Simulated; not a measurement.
# Sr4Fe2F2O6, PBE: a self-consistent calculation at fixed positions

Program: an electronic-structure code (development build), plane waves with its own PAW datasets. The cell is strained, with displaced atoms. It was generated, and needn't be a real material.

## Input

Lengths are in Å, energies in eV and positions fractional. Keys for the starting density, mixing and convergence are left out.

```yaml
crystal:
  lattice:
    - [3.821416, 0.021023, -0.01977]
    - [0.021023, 3.710672, 0.004926]
    - [-0.067366, 0.016786, 13.083426]
  atoms:
    - { symbol: Sr, position: [0.240087, 0.239994, 0.120905] }
    - { symbol: Sr, position: [0.753966, 0.736312, 0.881778] }
    - { symbol: Sr, position: [0.226562, 0.268174, 0.394779] }
    - { symbol: Sr, position: [0.776033, 0.759631, 0.603318] }
    - { symbol: Fe, position: [0.752598, 0.751656, 0.269151], spin: 4.0 }
    - { symbol: Fe, position: [0.25547, 0.256956, 0.728271], spin: 4.0 }
    - { symbol: F, position: [0.747834, 0.75727, 0.067112] }
    - { symbol: F, position: [0.228911, 0.271573, 0.934468] }
    - { symbol: O, position: [0.269891, 0.749305, 0.243948] }
    - { symbol: O, position: [0.745164, 0.268609, 0.243961] }
    - { symbol: O, position: [0.732065, 0.231529, 0.756865] }
    - { symbol: O, position: [0.243509, 0.747285, 0.749945] }
    - { symbol: O, position: [0.729653, 0.763487, 0.424296] }
    - { symbol: O, position: [0.267075, 0.267629, 0.580692] }
kpoints:
  mp_grid: { grid: [5, 5, 2], shift: [0.0, 0.5, 0.0] }
magnetization:
  spin_polarized: true
scf:
  occupations: { method: fermi_dirac }
hamiltonian:
  pseudopotentials: { kind: paw }
  xc: pbe
basis:
  ecutwfc: 420
```

## Result

- Free energy: -28173.3620 eV per cell, -2012.3830 eV per atom (its zero depends on the PAW datasets)
- Energy extrapolated to zero smearing: -28173.2771 eV per cell
- Valence electrons: 122
- k-points at the start of the run: 26
- Spin: collinear
- Total spin moment of the cell: about -0.2 μB

Electrons near each atom are the smooth valence density's integral over a sphere (radii in Å: Sr 1.40, Fe 1.40, F 0.96, O 0.95). The spheres may overlap, only waves up to 11 Å⁻¹ are summed, and the values aren't ionic charges. The spin moments are the program's own, from other spheres that don't overlap.

| Atom | Electrons | Spin moment, μB |
|---|---|---|
| Sr 1 | 8.16 | 0.01 |
| Sr 2 | 8.13 | -0.01 |
| Sr 3 | 8.13 | -0.01 |
| Sr 4 | 8.17 | 0.01 |
| Fe 5 | 16.50 | 2.88 |
| Fe 6 | 16.60 | -3.00 |
| F 7 | 6.70 | 0.01 |
| F 8 | 6.70 | -0.01 |
| O 9 | 5.74 | 0.13 |
| O 10 | 5.77 | 0.15 |
| O 11 | 5.74 | -0.14 |
| O 12 | 5.76 | -0.16 |
| O 13 | 5.64 | 0.19 |
| O 14 | 5.66 | -0.23 |

Long-wave Fourier components of the smooth valence density, as its integral over the cell times exp(-iG·r), in electrons:

| h k l | d, Å | Re | Im |
|---|---|---|---|
| 0 0 1 | 13.083 | -2.36 | -0.14 |
| 0 0 2 | 6.541 | -30.5 | -1.10 |
| 0 0 3 | 4.361 | 7.66 | 0.49 |
| 1 0 0 | 3.821 | 0.51 | 0.08 |
| 0 1 0 | 3.711 | -1.66 | 0.19 |
| 1 0 -1 | 3.678 | -18.8 | 0.33 |
| 1 0 1 | 3.658 | 20.1 | 0.48 |
| 0 1 1 | 3.572 | 19.1 | -0.56 |
| 0 1 -1 | 3.567 | -19.5 | 0.32 |
| 1 0 -2 | 3.314 | 7.93 | -0.07 |
| 1 0 2 | 3.285 | -4.78 | 0.83 |
| 0 0 4 | 3.271 | 15.5 | 1.68 |
| 0 1 2 | 3.231 | -5.33 | -1.06 |
| 0 1 -2 | 3.224 | 5.33 | 1.65 |

This state isn't known to be the ground state.
